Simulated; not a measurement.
# Mn2S2, PBE0: a self-consistent calculation at fixed positions

Program: an electronic-structure code (development build), plane waves with its own PAW datasets. The cell is strained, with displaced atoms. It was generated, and needn't be a real material.

## Input

Lengths are in Å, energies in eV and positions fractional. Keys for the starting density, mixing and convergence are left out.

```yaml
crystal:
  lattice:
    - [3.994756, -0.019975, 0.009359]
    - [-2.014677, 3.51673, -0.0153]
    - [0.015097, -0.019782, 6.388334]
  atoms:
    - { symbol: Mn, position: [0.344331, 0.67855, 0.007853], spin: 4.5 }
    - { symbol: Mn, position: [0.606564, 0.339068, 0.501625], spin: -4.5 }
    - { symbol: S, position: [0.271019, 0.628949, 0.391518], spin: 0.0 }
    - { symbol: S, position: [0.681833, 0.244435, 0.912588], spin: 0.0 }
kpoints:
  mp_grid: { grid: [5, 5, 3], shift: [0, 0, 0] }
magnetization:
  spin_polarized: true
scf:
  occupations: { method: fermi_dirac, width: 0.0335 }
hamiltonian:
  pseudopotentials: { kind: paw }
  xc: pbe0
basis:
  ecutwfc: 420
```

## Result

- Free energy: -9605.7910 eV per cell, -2401.4478 eV per atom (its zero depends on the PAW datasets)
- Energy extrapolated to zero smearing: -9605.7910 eV per cell
- Valence electrons: 42
- k-points at the start of the run: 38
- Spin: collinear
- Total spin moment of the cell: about 0.0 μB

Electrons near each atom are the smooth valence density's integral over a sphere (radii in Å: Mn 1.40, S 1.32). The spheres may overlap, only waves up to 11 Å⁻¹ are summed, and the values aren't ionic charges. The spin moments are the program's own, from other spheres that don't overlap.

| Atom | Electrons | Spin moment, μB |
|---|---|---|
| Mn 1 | 14.25 | 3.99 |
| Mn 2 | 13.96 | -4.25 |
| S 3 | 5.53 | -0.02 |
| S 4 | 5.59 | 0.03 |

Long-wave Fourier components of the smooth valence density, as its integral over the cell times exp(-iG·r), in electrons:

| h k l | d, Å | Re | Im |
|---|---|---|---|
| 0 0 1 | 6.388 | 0.41 | -1.08 |
| 0 1 0 | 3.507 | -12.9 | -0.36 |
| 1 -1 0 | 3.486 | -12.1 | -0.07 |
| 1 0 0 | 3.456 | -16.7 | -2.59 |
| 0 0 2 | 3.194 | 23.2 | 4.32 |
| 0 1 -1 | 3.082 | -0.64 | 12.8 |
| 1 -1 1 | 3.069 | -2.51 | 16.7 |
| 0 1 1 | 3.066 | 5.93 | 15.7 |
| 1 -1 -1 | 3.051 | -7.42 | 16.7 |
| 1 0 1 | 3.041 | -1.88 | -11.0 |
| 1 0 -1 | 3.039 | 5.16 | -10.6 |
| 0 1 -2 | 2.369 | -9.57 | 0.45 |
| 1 -1 2 | 2.363 | -6.31 | -2.89 |
| 0 1 2 | 2.354 | -7.75 | -0.52 |

This state isn't known to be the ground state.
